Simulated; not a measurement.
# Sm2Ni2Al8, r2SCAN: a self-consistent calculation at fixed positions

Program: an electronic-structure code (development build), plane waves with its own PAW datasets. The cell is strained, with displaced atoms. It was generated, and needn't be a real material.

## Input

Lengths are in Å, energies in eV and positions fractional. Keys for the starting density, mixing and convergence are left out.

```yaml
crystal:
  lattice:
    - [4.108297, -0.046386, -0.042242]
    - [2.142405, -7.907239, -0.138433]
    - [0.068188, -0.099529, -6.530967]
  atoms:
    - { symbol: Sm, position: [0.392994, 0.225558, 0.751542] }
    - { symbol: Sm, position: [0.587698, 0.767124, 0.23209] }
    - { symbol: Ni, position: [0.740252, 0.557397, 0.768166] }
    - { symbol: Ni, position: [0.292413, 0.445002, 0.238629] }
    - { symbol: Al, position: [0.208995, 0.616035, 0.954065] }
    - { symbol: Al, position: [0.768317, 0.370853, 0.461031] }
    - { symbol: Al, position: [0.777397, 0.382369, 0.056097] }
    - { symbol: Al, position: [0.172473, 0.611438, 0.551424] }
    - { symbol: Al, position: [0.593481, 0.853383, 0.729182] }
    - { symbol: Al, position: [0.433358, 0.157736, 0.278953] }
    - { symbol: Al, position: [0.985653, 0.020931, 0.02637] }
    - { symbol: Al, position: [0.011615, 0.010528, 0.490897] }
kpoints:
  mp_grid: { grid: [5, 3, 3], shift: [0.0, 0.0, 0.5] }
magnetization:
  spin_polarized: false
scf:
  occupations: { method: fermi_dirac }
  lower_state_search: standard
hamiltonian:
  pseudopotentials: { kind: paw }
  xc: r2scan
basis:
  ecutwfc: 500
```

## Result

- Free energy: -32525.9069 eV per cell, -2710.4922 eV per atom (its zero depends on the PAW datasets)
- Energy extrapolated to zero smearing: -32525.7279 eV per cell
- Valence electrons: 92
- k-points at the start of the run: 23
- Spin: not polarised

Electrons near each atom are the smooth valence density's integral over a sphere (radii in Å: Sm 1.40, Ni 1.38, Al 1.40). The spheres may overlap, only waves up to 11 Å⁻¹ are summed, and the values aren't ionic charges.

| Atom | Electrons |
|---|---|
| Sm 1 | 13.81 |
| Sm 2 | 13.77 |
| Ni 3 | 18.07 |
| Ni 4 | 18.16 |
| Al 5 | 2.40 |
| Al 6 | 2.28 |
| Al 7 | 2.44 |
| Al 8 | 2.24 |
| Al 9 | 2.07 |
| Al 10 | 2.24 |
| Al 11 | 1.97 |
| Al 12 | 2.06 |

Long-wave Fourier components of the smooth valence density, as its integral over the cell times exp(-iG·r), in electrons:

| h k l | d, Å | Re | Im |
|---|---|---|---|
| 0 1 0 | 7.880 | -28.1 | -0.47 |
| 0 0 1 | 6.528 | 4.10 | -0.41 |
| 0 1 1 | 5.102 | 6.32 | 2.10 |
| 0 1 -1 | 4.955 | -12.3 | 1.30 |
| 1 1 0 | 3.996 | -17.9 | -0.23 |
| 1 0 0 | 3.953 | -21.3 | -0.22 |
| 0 2 0 | 3.940 | 4.22 | -1.74 |
| 1 1 1 | 3.450 | 12.8 | -6.26 |
| 0 2 1 | 3.418 | 24.2 | -0.51 |
| 1 0 1 | 3.399 | -18.4 | 4.75 |
| 1 1 -1 | 3.367 | -14.8 | 3.32 |
| 1 0 -1 | 3.364 | 15.8 | -2.38 |
| 0 2 -1 | 3.330 | -21.9 | -0.15 |
| 1 2 0 | 3.271 | 25.0 | -1.18 |

This state isn't known to be the ground state.
